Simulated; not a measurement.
# Re2Mn2O8Te3Sn3, PBE: a self-consistent calculation at fixed positions

Program: an electronic-structure code (development build), plane waves with its own PAW datasets. The cell is a stack of two films. It was generated, and needn't be a real material.

## Input

Lengths are in Å, energies in eV and positions fractional. Keys for the starting density, mixing and convergence are left out.

```yaml
crystal:
  lattice:
    - [5.07863, 0.045182, -0.005637]
    - [-0.041466, -4.722868, 0.036612]
    - [-0.015971, -0.113036, 14.456106]
  atoms:
    - { symbol: Re, position: [0.235148, 0.260664, 0.1029] }
    - { symbol: Re, position: [0.875966, 0.224758, 0.309147] }
    - { symbol: Mn, position: [0.721927, 0.768069, 0.111248] }
    - { symbol: Mn, position: [0.364861, 0.721251, 0.312472] }
    - { symbol: O, position: [0.157889, 0.446631, 0.374986] }
    - { symbol: O, position: [0.153194, 0.007764, 0.220794] }
    - { symbol: O, position: [0.934557, 0.067946, 0.023598] }
    - { symbol: O, position: [0.927979, 0.435817, 0.17786] }
    - { symbol: O, position: [0.423623, 0.520474, 0.14941] }
    - { symbol: O, position: [0.436898, 0.024719, 0.039513] }
    - { symbol: O, position: [0.685186, 0.969796, 0.252917] }
    - { symbol: O, position: [0.680006, 0.501095, 0.360766] }
    - { symbol: Te, position: [0.525151, 0.562374, 0.518818] }
    - { symbol: Te, position: [0.029193, 0.082973, 0.704935] }
    - { symbol: Te, position: [0.504372, 0.554144, 0.886439] }
    - { symbol: Sn, position: [0.988393, 0.088198, 0.508938] }
    - { symbol: Sn, position: [0.565196, 0.554528, 0.700803] }
    - { symbol: Sn, position: [0.02597, 0.085395, 0.89645] }
kpoints:
  mp_grid: { grid: [4, 4, 2], shift: [0.5, 0.5, 0.5] }
magnetization:
  spin_polarized: false
scf:
  occupations: { method: fermi_dirac }
  lower_state_search: "off"
hamiltonian:
  pseudopotentials: { kind: paw }
  xc: pbe
basis:
  ecutwfc: 420
```

## Result

- Free energy: -73073.6987 eV per cell, -4059.6499 eV per atom (its zero depends on the PAW datasets)
- Energy extrapolated to zero smearing: -73073.3645 eV per cell
- Valence electrons: 198
- k-points at the start of the run: 16
- Spin: not polarised

Electrons near each atom are the smooth valence density's integral over a sphere (radii in Å: Re 1.40, Mn 1.40, O 0.95, Te 1.40, Sn 1.40). The spheres may overlap, only waves up to 11 Å⁻¹ are summed, and the values aren't ionic charges.

| Atom | Electrons |
|---|---|
| Re 1 | 14.64 |
| Re 2 | 14.42 |
| Mn 3 | 14.27 |
| Mn 4 | 14.46 |
| O 5 | 5.65 |
| O 6 | 5.58 |
| O 7 | 5.73 |
| O 8 | 5.61 |
| O 9 | 5.85 |
| O 10 | 5.70 |
| O 11 | 5.77 |
| O 12 | 5.71 |
| Te 13 | 14.07 |
| Te 14 | 14.12 |
| Te 15 | 14.06 |
| Sn 16 | 12.04 |
| Sn 17 | 12.18 |
| Sn 18 | 12.36 |

Long-wave Fourier components of the smooth valence density, as its integral over the cell times exp(-iG·r), in electrons:

| h k l | d, Å | Re | Im |
|---|---|---|---|
| 0 0 1 | 14.455 | 7.72 | -29.4 |
| 0 0 2 | 7.227 | -10.9 | -5.92 |
| 1 0 0 | 5.078 | -0.72 | 3.89 |
| 0 0 3 | 4.818 | 0.65 | -2.75 |
| 1 0 -1 | 4.794 | -0.76 | -3.91 |
| 1 0 1 | 4.788 | -1.62 | -5.02 |
| 0 1 0 | 4.722 | -3.89 | -7.82 |
| 0 1 1 | 4.509 | 16.8 | -0.44 |
| 0 1 -1 | 4.468 | 10.8 | -3.64 |
| 1 0 -2 | 4.159 | -7.29 | -1.55 |
| 1 0 2 | 4.151 | -0.70 | -0.80 |
| 0 1 2 | 3.981 | 3.07 | -12.2 |
| 0 1 -2 | 3.925 | 2.39 | 5.10 |
| 0 0 4 | 3.614 | -9.51 | -8.46 |

This state isn't known to be the ground state.
